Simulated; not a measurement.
# B2BaGa2, r2SCAN: a self-consistent calculation at fixed positions

Program: an electronic-structure code (development build), plane waves with its own PAW datasets. The cell is a known structure type with other elements put in, then strained and with its atoms displaced. It was generated, and needn't be a real material.

## Input

Lengths are in Å, energies in eV and positions fractional. Keys for the starting density, mixing and convergence are left out.

```yaml
crystal:
  lattice:
    - [2.28252, 3.947545, -0.02614]
    - [-2.322102, 3.970397, -0.005677]
    - [-0.022138, -0.019872, 5.000812]
  atoms:
    - { symbol: B, position: [0.306357, 0.33322, 0.155414] }
    - { symbol: B, position: [0.669277, 0.62883, 0.860048] }
    - { symbol: Ba, position: [0.035781, 0.009686, 0.016518] }
    - { symbol: Ga, position: [0.320247, 0.332381, 0.524492] }
    - { symbol: Ga, position: [0.700919, 0.682028, 0.531623] }
kpoints:
  mp_grid: { grid: [5, 5, 4], shift: [0.5, 0.5, 0.5] }
magnetization:
  spin_polarized: false
scf:
  occupations: { method: gaussian, width: 0.0386 }
  lower_state_search: "off"
hamiltonian:
  pseudopotentials: { kind: paw }
  xc: r2scan
basis:
  ecutwfc: 500
```

## Result

- Free energy: -13851.0915 eV per cell, -2770.2183 eV per atom (its zero depends on the PAW datasets)
- Energy extrapolated to zero smearing: -13851.0904 eV per cell
- Valence electrons: 42
- k-points at the start of the run: 50
- Spin: not polarised

Electrons near each atom are the smooth valence density's integral over a sphere (radii in Å: B 1.15, Ba 1.40, Ga 1.40). The spheres may overlap, only waves up to 11 Å⁻¹ are summed, and the values aren't ionic charges.

| Atom | Electrons |
|---|---|
| B 1 | 2.66 |
| B 2 | 2.88 |
| Ba 3 | 7.57 |
| Ga 4 | 12.30 |
| Ga 5 | 12.53 |

Long-wave Fourier components of the smooth valence density, as its integral over the cell times exp(-iG·r), in electrons:

| h k l | d, Å | Re | Im |
|---|---|---|---|
| 0 0 1 | 5.000 | -12.6 | 3.11 |
| 0 1 0 | 3.998 | -6.61 | -0.15 |
| 1 0 0 | 3.963 | -4.19 | -0.75 |
| 1 1 0 | 3.959 | -10.5 | -0.31 |
| 0 1 1 | 3.128 | 8.56 | -2.58 |
| 1 0 -1 | 3.124 | 12.2 | 0.55 |
| 0 1 -1 | 3.117 | 13.3 | 1.47 |
| 1 1 -1 | 3.116 | 12.7 | -0.57 |
| 1 1 1 | 3.092 | 16.6 | -4.77 |
| 1 0 1 | 3.088 | 6.73 | -2.76 |
| 0 0 2 | 2.500 | 16.9 | -6.00 |
| 1 -1 0 | 2.302 | 18.4 | -0.67 |
| 1 2 0 | 2.300 | 17.7 | -2.39 |
| 2 1 0 | 2.280 | 17.0 | -2.91 |

This state isn't known to be the ground state.
